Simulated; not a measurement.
# H2CeSi2, PBE: a self-consistent calculation at fixed positions

Program: an electronic-structure code (development build), plane waves with its own PAW datasets. The cell is a known structure type with other elements put in, then strained and with its atoms displaced. It was generated, and needn't be a real material.

## Input

Lengths are in Å, energies in eV and positions fractional. Keys for the starting density, mixing and convergence are left out.

```yaml
crystal:
  lattice:
    - [-0.001758, 3.89197, 0.038372]
    - [3.808396, -0.001758, -0.009121]
    - [1.914202, 1.899321, -4.649798]
  atoms:
    - { symbol: H, position: [0.796948, 0.275065, 0.514201] }
    - { symbol: H, position: [0.325672, 0.755951, 0.471161] }
    - { symbol: Ce, position: [0.022911, 0.045047, 0.973796] }
    - { symbol: Si, position: [0.349359, 0.372535, 0.227209] }
    - { symbol: Si, position: [0.587984, 0.626364, 0.789981] }
kpoints:
  mp_grid: { grid: [5, 5, 4], shift: [0.5, 0.0, 0.0] }
magnetization:
  spin_polarized: false
scf:
  occupations: { method: cold, width: 0.0262 }
  lower_state_search: "off"
hamiltonian:
  pseudopotentials: { kind: paw }
  xc: pbe
basis:
  ecutwfc: 420
```

## Result

- Free energy: -7876.7828 eV per cell, -1575.3566 eV per atom (its zero depends on the PAW datasets)
- Energy extrapolated to zero smearing: -7876.7826 eV per cell
- Valence electrons: 22
- k-points at the start of the run: 51
- Spin: not polarised

Electrons near each atom are the smooth valence density's integral over a sphere (radii in Å: H 0.66, Ce 1.40, Si 1.40). The spheres may overlap, only waves up to 11 Å⁻¹ are summed, and the values aren't ionic charges.

| Atom | Electrons |
|---|---|
| H 1 | 0.52 |
| H 2 | 0.52 |
| Ce 3 | 9.52 |
| Si 4 | 3.63 |
| Si 5 | 3.70 |

Long-wave Fourier components of the smooth valence density, as its integral over the cell times exp(-iG·r), in electrons:

| h k l | d, Å | Re | Im |
|---|---|---|---|
| 0 0 1 | 4.664 | 7.17 | 1.20 |
| 1 0 0 | 3.617 | 3.36 | -1.33 |
| 1 0 1 | 3.567 | 3.14 | -0.24 |
| 0 1 1 | 3.532 | 3.28 | -0.58 |
| 0 1 0 | 3.520 | 3.16 | -1.66 |
| 1 -1 0 | 2.723 | 4.07 | 1.16 |
| 1 1 1 | 2.721 | 3.96 | -0.22 |
| 1 0 -1 | 2.453 | 3.47 | -0.95 |
| 0 1 2 | 2.414 | 2.74 | 0.10 |
| 1 0 2 | 2.406 | 3.22 | 0.44 |
| 0 1 -1 | 2.403 | 2.89 | -1.21 |
| 1 -1 -1 | 2.369 | 3.91 | -0.31 |
| 1 1 0 | 2.361 | 3.43 | -1.56 |
| 1 1 2 | 2.340 | 3.86 | -0.55 |

This state isn't known to be the ground state.
